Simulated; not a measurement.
# Ni4H2, PBE: a self-consistent calculation at fixed positions

Program: an electronic-structure code (development build), plane waves with its own PAW datasets. The cell is strained, with displaced atoms. It was generated, and needn't be a real material.

## Input

Lengths are in Å, energies in eV and positions fractional. Keys for the starting density, mixing and convergence are left out.

```yaml
crystal:
  lattice:
    - [3.908905, 2.267205, 0.045014]
    - [-1.278198, 2.224303, -0.013189]
    - [2.640986, 0.024014, 4.278837]
  atoms:
    - { symbol: Ni, position: [0.024122, 0.704523, 0.284046] }
    - { symbol: Ni, position: [0.537154, 0.098315, 0.239745] }
    - { symbol: Ni, position: [0.424738, 0.906073, 0.791641] }
    - { symbol: Ni, position: [0.90884, 0.408992, 0.78427] }
    - { symbol: H, position: [0.569516, 0.477665, 0.989251] }
    - { symbol: H, position: [0.946504, 0.064256, 0.070643] }
kpoints:
  mp_grid: { grid: [5, 7, 4], shift: [0.5, 0.5, 0.0] }
magnetization:
  spin_polarized: false
scf:
  occupations: { method: fermi_dirac, width: 0.0236 }
  lower_state_search: "off"
hamiltonian:
  pseudopotentials: { kind: paw }
  xc: pbe
total_charge: -1
basis:
  ecutwfc: 420
```

## Result

- Free energy: -23373.1264 eV per cell, -3895.5211 eV per atom (its zero depends on the PAW datasets)
- Energy extrapolated to zero smearing: -23373.1243 eV per cell
- Valence electrons: 75
- k-points at the start of the run: 71
- Spin: not polarised

Electrons near each atom are the smooth valence density's integral over a sphere (radii in Å: Ni 1.38, H 0.66). The spheres may overlap, only waves up to 11 Å⁻¹ are summed, and the values aren't ionic charges.

| Atom | Electrons |
|---|---|
| Ni 1 | 18.13 |
| Ni 2 | 18.32 |
| Ni 3 | 18.04 |
| Ni 4 | 18.44 |
| H 5 | 0.89 |
| H 6 | 0.74 |

Long-wave Fourier components of the smooth valence density, as its integral over the cell times exp(-iG·r), in electrons:

| h k l | d, Å | Re | Im |
|---|---|---|---|
| 0 0 1 | 4.249 | 6.49 | -0.78 |
| 1 0 1 | 4.023 | -5.01 | 0.35 |
| 1 0 0 | 3.957 | -0.51 | 3.13 |
| 0 1 -1 | 2.463 | -2.50 | 4.21 |
| 0 1 0 | 2.449 | 6.35 | 4.55 |
| 1 0 2 | 2.422 | 1.94 | 2.92 |
| 1 0 -1 | 2.379 | -3.88 | 1.60 |
| 2 0 1 | 2.259 | -26.0 | -5.08 |
| 1 1 0 | 2.235 | -18.4 | -0.65 |
| 1 -1 1 | 2.227 | -19.8 | -4.67 |
| 0 0 2 | 2.124 | -39.7 | 13.0 |
| 2 0 2 | 2.011 | -34.7 | -1.11 |
| 1 -1 2 | 1.988 | 35.6 | 1.06 |
| 1 1 1 | 1.979 | 34.2 | -7.23 |

This state isn't known to be the ground state.
